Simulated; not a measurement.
# La2Fe2O6, r2SCAN: a self-consistent calculation at fixed positions

Program: an electronic-structure code (development build), plane waves with its own PAW datasets. The cell is a slab in vacuum. It was generated, and needn't be a real material.

## Input

Lengths are in Å, energies in eV and positions fractional. Keys for the starting density, mixing and convergence are left out.

```yaml
crystal:
  lattice:
    - [5.669893, 0.0, 0.0]
    - [2.826947, -4.907567, 0.0]
    - [0.0, 0.0, 17.499303]
  atoms:
    - { symbol: La, position: [0.379791, 0.385584, 0.099636] }
    - { symbol: La, position: [0.994577, 0.063587, 0.236545] }
    - { symbol: Fe, position: [0.000665, 0.061234, 0.028889] }
    - { symbol: Fe, position: [0.691584, 0.705542, 0.1683] }
    - { symbol: O, position: [0.388635, 0.888522, 0.078913] }
    - { symbol: O, position: [0.877485, 0.34299, 0.112077] }
    - { symbol: O, position: [0.457849, 0.612403, 0.227758] }
    - { symbol: O, position: [0.985072, 0.570565, 0.247578] }
    - { symbol: O, position: [0.511682, 0.069631, 0.217424] }
    - { symbol: O, position: [0.91085, 0.807547, 0.090539] }
kpoints:
  mp_grid: { grid: [4, 4, 1], shift: [0.0, 0.0, 0.0] }
magnetization:
  spin_polarized: false
scf:
  occupations: { method: fermi_dirac }
  lower_state_search: "off"
hamiltonian:
  pseudopotentials: { kind: paw }
  xc: r2scan
basis:
  ecutwfc: 500
```

## Result

- Free energy: -24910.8723 eV per cell, -2491.0872 eV per atom (its zero depends on the PAW datasets)
- Energy extrapolated to zero smearing: -24910.6851 eV per cell
- Valence electrons: 90
- k-points at the start of the run: 10
- Spin: not polarised

Electrons near each atom are the smooth valence density's integral over a sphere (radii in Å: La 1.40, Fe 1.40, O 0.95). The spheres may overlap, only waves up to 11 Å⁻¹ are summed, and the values aren't ionic charges.

| Atom | Electrons |
|---|---|
| La 1 | 8.01 |
| La 2 | 7.94 |
| Fe 3 | 15.34 |
| Fe 4 | 15.93 |
| O 5 | 5.52 |
| O 6 | 5.63 |
| O 7 | 5.54 |
| O 8 | 5.47 |
| O 9 | 5.54 |
| O 10 | 5.57 |

Long-wave Fourier components of the smooth valence density, as its integral over the cell times exp(-iG·r), in electrons:

| h k l | d, Å | Re | Im |
|---|---|---|---|
| 0 0 1 | 17.499 | 49.7 | -61.1 |
| 0 0 2 | 8.750 | -10.5 | -49.3 |
| 0 0 3 | 5.833 | -15.6 | -7.50 |
| 1 0 0 | 4.913 | 9.58 | 10.9 |
| 0 1 0 | 4.908 | 8.97 | 8.64 |
| 1 1 0 | 4.906 | 2.72 | -12.2 |
| 1 0 1 | 4.730 | 19.4 | 4.82 |
| 1 0 -1 | 4.730 | -1.21 | 4.44 |
| 0 1 1 | 4.725 | 20.8 | 2.67 |
| 0 1 -1 | 4.725 | 0.20 | 0.57 |
| 1 1 1 | 4.724 | -0.47 | -2.16 |
| 1 1 -1 | 4.724 | 14.2 | -13.9 |
| 0 0 4 | 4.375 | 7.63 | -2.59 |
| 1 0 2 | 4.284 | 21.7 | -6.02 |

This state isn't known to be the ground state.
